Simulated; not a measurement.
# Ca2Co2S8, r2SCAN: a self-consistent calculation at fixed positions

Program: an electronic-structure code (development build), plane waves with its own PAW datasets. The cell is a known structure type with other elements put in, at an estimated volume. It was generated, and needn't be a real material.

## Input

Lengths are in Å, energies in eV and positions fractional. Keys for the starting density, mixing and convergence are left out.

```yaml
crystal:
  lattice:
    - [0.0, 6.23172598, 0.0]
    - [6.23172598, 0.0, 0.0]
    - [3.11586248, 3.11586248, -6.81706832]
  atoms:
    - { symbol: Ca, position: [0.875, 0.625, 0.75] }
    - { symbol: Ca, position: [0.125, 0.375, 0.25] }
    - { symbol: Co, position: [0.375, 0.125, 0.75] }
    - { symbol: Co, position: [0.625, 0.875, 0.25] }
    - { symbol: S, position: [0.70276, 0.35746, 0.5812] }
    - { symbol: S, position: [0.85746, 0.71604, 0.0812] }
    - { symbol: S, position: [0.21604, 0.06134, 0.5812] }
    - { symbol: S, position: [0.56134, 0.20276, 0.0812] }
    - { symbol: S, position: [0.29724, 0.64254, 0.4188] }
    - { symbol: S, position: [0.14254, 0.28396, 0.9188] }
    - { symbol: S, position: [0.78396, 0.93866, 0.4188] }
    - { symbol: S, position: [0.43866, 0.79724, 0.9188] }
kpoints:
  mp_grid: { grid: [3, 3, 3], shift: [0.0, 0.0, 0.0] }
magnetization:
  spin_polarized: false
scf:
  occupations: { method: fermi_dirac, width: 0.0683 }
  lower_state_search: "off"
hamiltonian:
  pseudopotentials: { kind: paw }
  xc: r2scan
basis:
  ecutwfc: 500
```

## Result

- Free energy: -21157.9150 eV per cell, -1763.1596 eV per atom (its zero depends on the PAW datasets)
- Energy extrapolated to zero smearing: -21157.8137 eV per cell
- Valence electrons: 102
- k-points at the start of the run: 6
- Spin: not polarised

Electrons near each atom are the smooth valence density's integral over a sphere (radii in Å: Ca 1.40, Co 1.39, S 1.32). The spheres may overlap, only waves up to 11 Å⁻¹ are summed, and the values aren't ionic charges.

| Atom | Electrons |
|---|---|
| Ca 1 | 8.39 |
| Ca 2 | 8.39 |
| Co 3 | 17.25 |
| Co 4 | 17.25 |
| S 5 | 5.24 |
| S 6 | 5.24 |
| S 7 | 5.24 |
| S 8 | 5.24 |
| S 9 | 5.24 |
| S 10 | 5.24 |
| S 11 | 5.24 |
| S 12 | 5.24 |

Long-wave Fourier components of the smooth valence density, as its integral over the cell times exp(-iG·r), in electrons:

| h k l | d, Å | Re | Im |
|---|---|---|---|
| 0 1 0 | 5.668 | 14.0 | 0.00 |
| 0 1 1 | 5.668 | 14.0 | 0.00 |
| 1 0 0 | 5.668 | -14.0 | 0.00 |
| 1 0 1 | 5.668 | 14.0 | 0.00 |
| 1 1 2 | 3.701 | 40.5 | 0.00 |
| 1 -1 1 | 3.701 | 40.5 | 0.00 |
| 1 -1 -1 | 3.701 | -40.5 | 0.00 |
| 1 1 0 | 3.701 | -40.5 | 0.00 |
| 1 0 2 | 3.672 | 15.3 | 0.00 |
| 0 1 -1 | 3.672 | -15.3 | 0.00 |
| 1 0 -1 | 3.672 | -15.3 | 0.00 |
| 0 1 2 | 3.672 | -15.3 | 0.00 |
| 0 0 2 | 3.409 | -25.8 | 0.00 |
| 0 2 1 | 3.116 | 22.9 | 0.00 |

This state isn't known to be the ground state.
